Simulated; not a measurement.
# S2TlCo2, PBE +U: a self-consistent calculation at fixed positions

Program: an electronic-structure code (development build), plane waves with its own PAW datasets. The cell is strained, with displaced atoms. It was generated, and needn't be a real material.

## Input

Lengths are in Å, energies in eV and positions fractional. Keys for the starting density, mixing and convergence are left out.

```yaml
crystal:
  lattice:
    - [0.009866, 3.825035, 0.058794]
    - [3.706377, 0.009866, 0.009794]
    - [1.841162, 1.815641, -6.804582]
  atoms:
    - { symbol: S, position: [0.355584, 0.364934, 0.317725] }
    - { symbol: S, position: [0.695839, 0.670259, 0.68969] }
    - { symbol: Tl, position: [0.023554, 0.983445, 0.005251] }
    - { symbol: Co, position: [0.829641, 0.269289, 0.494651], spin: 3.0 }
    - { symbol: Co, position: [0.322337, 0.724019, 0.502772], spin: 3.0 }
kpoints:
  mp_grid: { grid: [5, 5, 3], shift: [0.0, 0.5, 0.5] }
magnetization:
  spin_polarized: true
scf:
  occupations: { method: fermi_dirac }
  lower_state_search: full
hamiltonian:
  pseudopotentials: { kind: paw }
  xc: pbe
  hubbard:
    projectors: all-electron-ortho-atomic
    sites:
      - { species: Co, l: d, u_eff: 4.16 }
      - { species: S, l: p, u_eff: 0.0 }
    v: [{ species: [Co, S], l: [d, p], v: 0.5, r_cut: 2.514 }]
basis:
  ecutwfc: 420
```

## Result

- Free energy: -23497.6426 eV per cell, -4699.5285 eV per atom (its zero depends on the PAW datasets)
- Energy extrapolated to zero smearing: -23497.6198 eV per cell
- Valence electrons: 59
- k-points at the start of the run: 38
- Spin: collinear
- Total spin moment of the cell: about 0.1 μB

Electrons near each atom are the smooth valence density's integral over a sphere (radii in Å: S 1.32, Tl 1.40, Co 1.39). The spheres may overlap, only waves up to 11 Å⁻¹ are summed, and the values aren't ionic charges. The spin moments are the program's own, from other spheres that don't overlap.

| Atom | Electrons | Spin moment, μB |
|---|---|---|
| S 1 | 5.71 | 0.00 |
| S 2 | 5.55 | 0.02 |
| Tl 3 | 11.14 | 0.00 |
| Co 4 | 17.00 | -1.78 |
| Co 5 | 17.01 | 1.84 |

Long-wave Fourier components of the smooth valence density, as the integral over the cell of the density times exp(-iG·r), in electrons:

| h k l | d, Å | Re | Im |
|---|---|---|---|
| 0 0 1 | 6.836 | -24.5 | -0.52 |
| 1 0 0 | 3.712 | 5.44 | -0.97 |
| 1 0 1 | 3.654 | 3.90 | -0.73 |
| 0 1 0 | 3.582 | 0.31 | 1.19 |
| 0 1 1 | 3.573 | 7.68 | 1.15 |
| 0 0 2 | 3.418 | 30.0 | 0.11 |
| 1 0 -1 | 2.974 | 10.9 | -0.91 |
| 1 0 2 | 2.887 | 10.5 | -2.06 |
| 0 1 -1 | 2.883 | 15.4 | 0.53 |
| 0 1 2 | 2.869 | 9.05 | -0.62 |
| 1 1 1 | 2.668 | -11.0 | 8.45 |
| 1 -1 0 | 2.655 | -10.6 | 9.47 |
| 1 1 0 | 2.507 | 24.2 | -9.71 |
| 1 -1 -1 | 2.489 | 23.4 | -12.1 |

This state isn't known to be the ground state.
